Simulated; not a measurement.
# YFe5, BLYP: a self-consistent calculation at fixed positions

Program: an electronic-structure code (development build), plane waves with its own PAW datasets. The cell is a known structure type with other elements put in, then strained and with its atoms displaced. It was generated, and needn't be a real material.

## Input

Lengths are in Å, energies in eV and positions fractional. Keys for the starting density, mixing and convergence are left out.

```yaml
crystal:
  lattice:
    - [4.958316, -0.014987, 0.015532]
    - [-2.492137, 4.336082, -0.001548]
    - [0.012995, 0.006007, 4.168005]
  atoms:
    - { symbol: "Y", position: [0.988939, 0.997623, 0.018517] }
    - { symbol: Fe, position: [0.308516, 0.63462, 0.985139] }
    - { symbol: Fe, position: [0.667945, 0.324599, 0.014467] }
    - { symbol: Fe, position: [0.48259, 0.004621, 0.485736] }
    - { symbol: Fe, position: [0.487754, 0.51284, 0.495239] }
    - { symbol: Fe, position: [0.015142, 0.523447, 0.513562] }
kpoints:
  mp_grid: { grid: [4, 4, 4], shift: [0.0, 0.5, 0.5] }
magnetization:
  spin_polarized: false
scf:
  occupations: { method: fermi_dirac }
  lower_state_search: "off"
hamiltonian:
  pseudopotentials: { kind: paw }
  xc: blyp
basis:
  ecutwfc: 420
```

## Result

- Free energy: -26300.9452 eV per cell, -4383.4909 eV per atom (its zero depends on the PAW datasets)
- Energy extrapolated to zero smearing: -26300.6551 eV per cell
- Valence electrons: 91
- k-points at the start of the run: 32
- Spin: not polarised

Electrons near each atom are the smooth valence density's integral over a sphere (radii in Å: Y 1.40, Fe 1.40). The spheres may overlap, only waves up to 11 Å⁻¹ are summed, and the values aren't ionic charges.

| Atom | Electrons |
|---|---|
| Y 1 | 8.96 |
| Fe 2 | 15.89 |
| Fe 3 | 15.79 |
| Fe 4 | 15.85 |
| Fe 5 | 15.88 |
| Fe 6 | 15.94 |

Long-wave Fourier components of the smooth valence density, as its integral over the cell times exp(-iG·r), in electrons:

| h k l | d, Å | Re | Im |
|---|---|---|---|
| 0 1 0 | 4.329 | -20.9 | 0.85 |
| 1 -1 0 | 4.314 | -19.8 | 0.70 |
| 1 0 0 | 4.291 | -17.5 | -4.13 |
| 0 0 1 | 4.168 | -6.14 | -1.27 |
| 0 1 1 | 3.007 | 1.91 | -6.37 |
| 1 -1 1 | 3.003 | 3.20 | 0.45 |
| 1 0 1 | 3.000 | 8.80 | 4.74 |
| 0 1 -1 | 2.998 | 5.65 | -1.34 |
| 1 -1 -1 | 2.991 | 6.84 | 2.10 |
| 1 0 -1 | 2.980 | 4.93 | 1.01 |
| 1 -2 0 | 2.501 | 14.1 | -5.63 |
| 1 1 0 | 2.487 | 13.8 | 5.98 |
| 2 -1 0 | 2.479 | 14.0 | 1.46 |
| 0 2 0 | 2.164 | 23.4 | -6.17 |

This state isn't known to be the ground state.
